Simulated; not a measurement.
# SeCu3Cl2O6, r2SCAN: a self-consistent calculation at fixed positions

Program: an electronic-structure code (development build), plane waves with its own PAW datasets. The cell is a crystal's, with a point defect. It was generated, and needn't be a real material.

## Input

Lengths are in Å, energies in eV and positions fractional. Keys for the starting density, mixing and convergence are left out.

```yaml
crystal:
  lattice:
    - [4.457794, 3.079007, 0.000342]
    - [4.476956, -3.106544, -0.019881]
    - [2.638584, -0.031225, -7.121861]
  atoms:
    - { symbol: Se, position: [0.142038, 0.17502, 0.278862] }
    - { symbol: Cu, position: [0.019053, 0.008759, 0.994428] }
    - { symbol: Cu, position: [0.410358, 0.435679, 0.835502] }
    - { symbol: Cu, position: [0.585711, 0.567425, 0.151056] }
    - { symbol: Cl, position: [0.308823, 0.277583, 0.608215] }
    - { symbol: Cl, position: [0.701416, 0.705267, 0.366307] }
    - { symbol: O, position: [0.745954, 0.119065, 0.849558] }
    - { symbol: O, position: [0.903036, 0.25885, 0.151584] }
    - { symbol: O, position: [0.280576, 0.875825, 0.158524] }
    - { symbol: O, position: [0.106371, 0.729378, 0.854118] }
    - { symbol: O, position: [0.349159, 0.33072, 0.133452] }
    - { symbol: O, position: [0.642615, 0.654564, 0.888447] }
kpoints:
  mp_grid: { grid: [4, 4, 3], shift: [0.0, 0.0, 0.0] }
magnetization:
  spin_polarized: false
scf:
  occupations: { method: fermi_dirac }
  lower_state_search: "off"
hamiltonian:
  pseudopotentials: { kind: paw }
  xc: r2scan
basis:
  ecutwfc: 500
```

## Result

- Free energy: -30936.6586 eV per cell, -2578.0549 eV per atom (its zero depends on the PAW datasets)
- Energy extrapolated to zero smearing: -30936.4923 eV per cell
- Valence electrons: 123
- k-points at the start of the run: 26
- Spin: not polarised

Electrons near each atom are the smooth valence density's integral over a sphere (radii in Å: Se 1.40, Cu 1.40, Cl 1.28, O 0.95). The spheres may overlap, only waves up to 11 Å⁻¹ are summed, and the values aren't ionic charges.

| Atom | Electrons |
|---|---|
| Se 1 | 16.52 |
| Cu 2 | 18.94 |
| Cu 3 | 18.62 |
| Cu 4 | 19.04 |
| Cl 5 | 6.10 |
| Cl 6 | 6.15 |
| O 7 | 5.38 |
| O 8 | 5.85 |
| O 9 | 5.66 |
| O 10 | 5.43 |
| O 11 | 5.86 |
| O 12 | 5.36 |

Long-wave Fourier components of the smooth valence density, as its integral over the cell times exp(-iG·r), in electrons:

| h k l | d, Å | Re | Im |
|---|---|---|---|
| 0 0 1 | 7.116 | 47.1 | -14.2 |
| 0 1 0 | 4.983 | -9.29 | -12.7 |
| 1 0 0 | 4.966 | -6.26 | -12.9 |
| 0 1 1 | 4.565 | -1.57 | -3.01 |
| 1 0 1 | 4.524 | 3.73 | -6.09 |
| 1 1 1 | 4.329 | -7.16 | 4.94 |
| 1 1 0 | 4.186 | 28.7 | -14.9 |
| 1 0 -1 | 3.734 | -0.09 | 7.45 |
| 0 1 -1 | 3.726 | 2.15 | 7.82 |
| 0 0 2 | 3.558 | -13.4 | 4.20 |
| 1 1 2 | 3.349 | -11.9 | 5.28 |
| 0 1 2 | 3.241 | 15.0 | 11.7 |
| 1 0 2 | 3.216 | 15.8 | 12.8 |
| 1 1 -1 | 3.158 | 71.3 | -8.43 |

This state isn't known to be the ground state.
